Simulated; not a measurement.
# Ni2V, PBE: a self-consistent calculation at fixed positions

Program: an electronic-structure code (development build), plane waves with its own PAW datasets. The cell is a crystal's, with a point defect. It was generated, and needn't be a real material.

## Input

Lengths are in Å, energies in eV and positions fractional. Keys for the starting density, mixing and convergence are left out.

```yaml
crystal:
  lattice:
    - [-0.02089, 3.469241, 0.17725]
    - [3.604998, -0.02089, -0.049228]
    - [1.842255, 1.543421, -3.57304]
  atoms:
    - { symbol: Ni, position: [0.801195, 0.298471, 0.48365] }
    - { symbol: Ni, position: [0.264189, 0.722015, 0.526148] }
    - { symbol: V, position: [0.984177, 0.950633, 0.042563] }
kpoints:
  mp_grid: { grid: [6, 6, 5], shift: [0.5, 0.5, 0.0] }
magnetization:
  spin_polarized: false
scf:
  occupations: { method: fermi_dirac }
  lower_state_search: "off"
hamiltonian:
  pseudopotentials: { kind: paw }
  xc: pbe
basis:
  ecutwfc: 420
```

## Result

- Free energy: -14590.5634 eV per cell, -4863.5211 eV per atom (its zero depends on the PAW datasets)
- Energy extrapolated to zero smearing: -14590.5154 eV per cell
- Valence electrons: 49
- k-points at the start of the run: 90
- Spin: not polarised

Electrons near each atom are the smooth valence density's integral over a sphere (radii in Å: Ni 1.38, V 1.40). The spheres may overlap, only waves up to 11 Å⁻¹ are summed, and the values aren't ionic charges.

| Atom | Electrons |
|---|---|
| Ni 1 | 17.82 |
| Ni 2 | 17.73 |
| V 3 | 12.20 |

Long-wave Fourier components of the smooth valence density, as the integral over the cell of the density times exp(-iG·r), in electrons:

| h k l | d, Å | Re | Im |
|---|---|---|---|
| 0 0 1 | 3.622 | -20.1 | -1.62 |
| 0 1 1 | 3.261 | 11.7 | 0.06 |
| 1 0 0 | 3.248 | 11.9 | 0.20 |
| 0 1 0 | 3.193 | 1.51 | 3.07 |
| 1 0 1 | 3.004 | 8.54 | -1.50 |
| 1 -1 0 | 2.507 | -17.1 | 1.89 |
| 1 1 1 | 2.482 | -15.6 | 8.07 |
| 1 -1 -1 | 2.155 | 28.2 | -2.10 |
| 1 1 0 | 2.101 | 25.1 | -3.04 |
| 1 0 -1 | 2.080 | 0.23 | 3.06 |
| 0 1 2 | 2.031 | 6.10 | -1.37 |
| 1 1 2 | 1.998 | 25.3 | -7.45 |
| 0 1 -1 | 1.982 | 12.2 | 2.78 |
| 1 -1 1 | 1.978 | 24.7 | -5.97 |

This state isn't known to be the ground state. Spin polarisation was switched off, and a magnetic state may lie much lower.
